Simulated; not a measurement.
# Cd2Cr4O8, r2SCAN: a self-consistent calculation at fixed positions

Program: an electronic-structure code (development build), plane waves with its own PAW datasets. The cell matches entry 9012440 of the Crystallography Open Database, at 0.980 times its volume per atom.

## Input

Lengths are in Å, energies in eV and positions fractional. Keys for the starting density, mixing and convergence are left out.

```yaml
crystal:
  lattice:
    - [0.0, 4.254648, 4.254648]
    - [4.254648, 0.0, 4.254648]
    - [4.254648, 4.254648, 0.0]
  atoms:
    - { symbol: Cd, position: [0.0, 0.0, 0.0] }
    - { symbol: Cd, position: [0.25, 0.25, 0.25] }
    - { symbol: Cr, position: [0.625, 0.625, 0.625] }
    - { symbol: Cr, position: [0.125, 0.625, 0.625] }
    - { symbol: Cr, position: [0.625, 0.625, 0.125] }
    - { symbol: Cr, position: [0.625, 0.125, 0.625] }
    - { symbol: O, position: [0.385, 0.385, 0.385] }
    - { symbol: O, position: [0.405, 0.865, 0.865] }
    - { symbol: O, position: [0.385, 0.385, 0.845] }
    - { symbol: O, position: [0.865, 0.405, 0.865] }
    - { symbol: O, position: [0.845, 0.385, 0.385] }
    - { symbol: O, position: [0.865, 0.865, 0.865] }
    - { symbol: O, position: [0.385, 0.845, 0.385] }
    - { symbol: O, position: [0.865, 0.865, 0.405] }
kpoints:
  mp_grid: { grid: [4, 4, 4], shift: [0.0, 0.0, 0.0] }
magnetization:
  spin_polarized: false
scf:
  occupations: { method: fermi_dirac, width: 0.078 }
  lower_state_search: "off"
hamiltonian:
  pseudopotentials: { kind: paw }
  xc: r2scan
basis:
  ecutwfc: 500
```

## Result

- Free energy: -34613.6566 eV per cell, -2472.4040 eV per atom (its zero depends on the PAW datasets)
- Energy extrapolated to zero smearing: -34613.4747 eV per cell
- Valence electrons: 144
- k-points at the start of the run: 8
- Spin: not polarised

Electrons near each atom are the smooth valence density's integral over a sphere (radii in Å: Cd 1.40, Cr 1.40, O 0.95). The spheres may overlap, only waves up to 11 Å⁻¹ are summed, and the values aren't ionic charges.

| Atom | Electrons |
|---|---|
| Cd 1 | 19.42 |
| Cd 2 | 19.42 |
| Cr 3 | 13.75 |
| Cr 4 | 13.75 |
| Cr 5 | 13.75 |
| Cr 6 | 13.75 |
| O 7 | 5.76 |
| O 8 | 5.76 |
| O 9 | 5.76 |
| O 10 | 5.76 |
| O 11 | 5.76 |
| O 12 | 5.76 |
| O 13 | 5.76 |
| O 14 | 5.76 |

Long-wave Fourier components of the smooth valence density, as its integral over the cell times exp(-iG·r), in electrons:

| h k l | d, Å | Re | Im |
|---|---|---|---|
| 0 0 1 | 4.913 | -2.52 | 2.52 |
| 0 1 0 | 4.913 | -2.52 | 2.52 |
| 1 0 0 | 4.913 | -2.52 | 2.52 |
| 1 1 1 | 4.913 | -2.52 | -2.52 |
| 0 1 -1 | 3.009 | 27.5 | 0.00 |
| 1 0 -1 | 3.009 | 27.5 | 0.00 |
| 1 1 2 | 3.009 | 27.5 | 0.00 |
| 1 2 1 | 3.009 | 27.5 | 0.00 |
| 1 -1 0 | 3.009 | 27.5 | 0.00 |
| 2 1 1 | 3.009 | 27.5 | 0.00 |
| 0 1 2 | 2.566 | 23.0 | 23.0 |
| 0 2 1 | 2.566 | 23.0 | 23.0 |
| 1 0 2 | 2.566 | 23.0 | 23.0 |
| 1 1 -1 | 2.566 | 23.0 | -23.0 |

This state isn't known to be the ground state.
